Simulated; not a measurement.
# Ba4Cd2Hg4, PBE with spin-orbit coupling: a self-consistent calculation at fixed positions

Program: an electronic-structure code (development build), plane waves with its own PAW datasets. The cell is a known structure type with other elements put in, at an estimated volume. It was generated, and needn't be a real material.

## Input

Lengths are in Å, energies in eV and positions fractional. Keys for the starting density, mixing and convergence are left out.

```yaml
crystal:
  lattice:
    - [4.664225, 0.0, 0.0]
    - [2.332113, -8.83884, 0.0]
    - [0.0, 0.0, -8.178899]
  atoms:
    - { symbol: Ba, position: [0.29573, 0.40854, 0.3946] }
    - { symbol: Ba, position: [0.70427, 0.59146, 0.8946] }
    - { symbol: Ba, position: [0.46203, 0.07594, 0.72941] }
    - { symbol: Ba, position: [0.53797, 0.92406, 0.22941] }
    - { symbol: Cd, position: [0.09416, 0.81168, 0.58027] }
    - { symbol: Cd, position: [0.90584, 0.18832, 0.08027] }
    - { symbol: Hg, position: [0.06019, 0.87962, 0.92981] }
    - { symbol: Hg, position: [0.93981, 0.12038, 0.42981] }
    - { symbol: Hg, position: [0.329, 0.342, 0.99993] }
    - { symbol: Hg, position: [0.671, 0.658, 0.49993] }
kpoints:
  mp_grid: { grid: [4, 2, 3], shift: [0.5, 0.0, 0.0] }
magnetization:
  noncollinear: true
  spin_orbit: true
scf:
  occupations: { method: fermi_dirac }
hamiltonian:
  pseudopotentials: { kind: paw_fr }
  xc: pbe
basis:
  ecutwfc: 420
```

## Result

- Free energy: -95751.2574 eV per cell, -9575.1257 eV per atom (its zero depends on the PAW datasets)
- Energy extrapolated to zero smearing: -95751.0860 eV per cell
- Valence electrons: 160
- k-points at the start of the run: 8
- Spin: spinor wavefunctions, with every site's spin moment under 0.01 μB

Electrons near each atom are the smooth valence density's integral over a sphere (radii in Å: Ba 1.40, Cd 1.40, Hg 1.40). The spheres may overlap, only waves up to 11 Å⁻¹ are summed, and the values aren't ionic charges.

| Atom | Electrons |
|---|---|
| Ba 1 | 7.37 |
| Ba 2 | 7.37 |
| Ba 3 | 7.40 |
| Ba 4 | 7.40 |
| Cd 5 | 18.81 |
| Cd 6 | 18.81 |
| Hg 7 | 18.67 |
| Hg 8 | 18.67 |
| Hg 9 | 18.70 |
| Hg 10 | 18.70 |

Long-wave Fourier components of the smooth valence density, as its integral over the cell times exp(-iG·r), in electrons:

| h k l | d, Å | Re | Im |
|---|---|---|---|
| 0 1 0 | 8.839 | 22.0 | 0.00 |
| 0 1 1 | 6.003 | -24.6 | -29.6 |
| 0 1 -1 | 6.003 | 24.6 | -29.6 |
| 1 0 0 | 4.510 | 27.3 | 0.00 |
| 1 1 0 | 4.510 | 27.3 | 0.00 |
| 0 2 0 | 4.419 | -23.0 | 0.00 |
| 0 0 2 | 4.089 | 59.5 | 4.41 |
| 1 0 1 | 3.949 | 9.55 | -13.3 |
| 1 0 -1 | 3.949 | -9.55 | -13.3 |
| 1 1 1 | 3.949 | -9.55 | 13.3 |
| 1 1 -1 | 3.949 | 9.55 | 13.3 |
| 0 2 1 | 3.888 | -9.59 | 29.2 |
| 0 2 -1 | 3.888 | 9.59 | 29.2 |
| 0 1 2 | 3.712 | -6.37 | -3.31 |

This state isn't known to be the ground state.
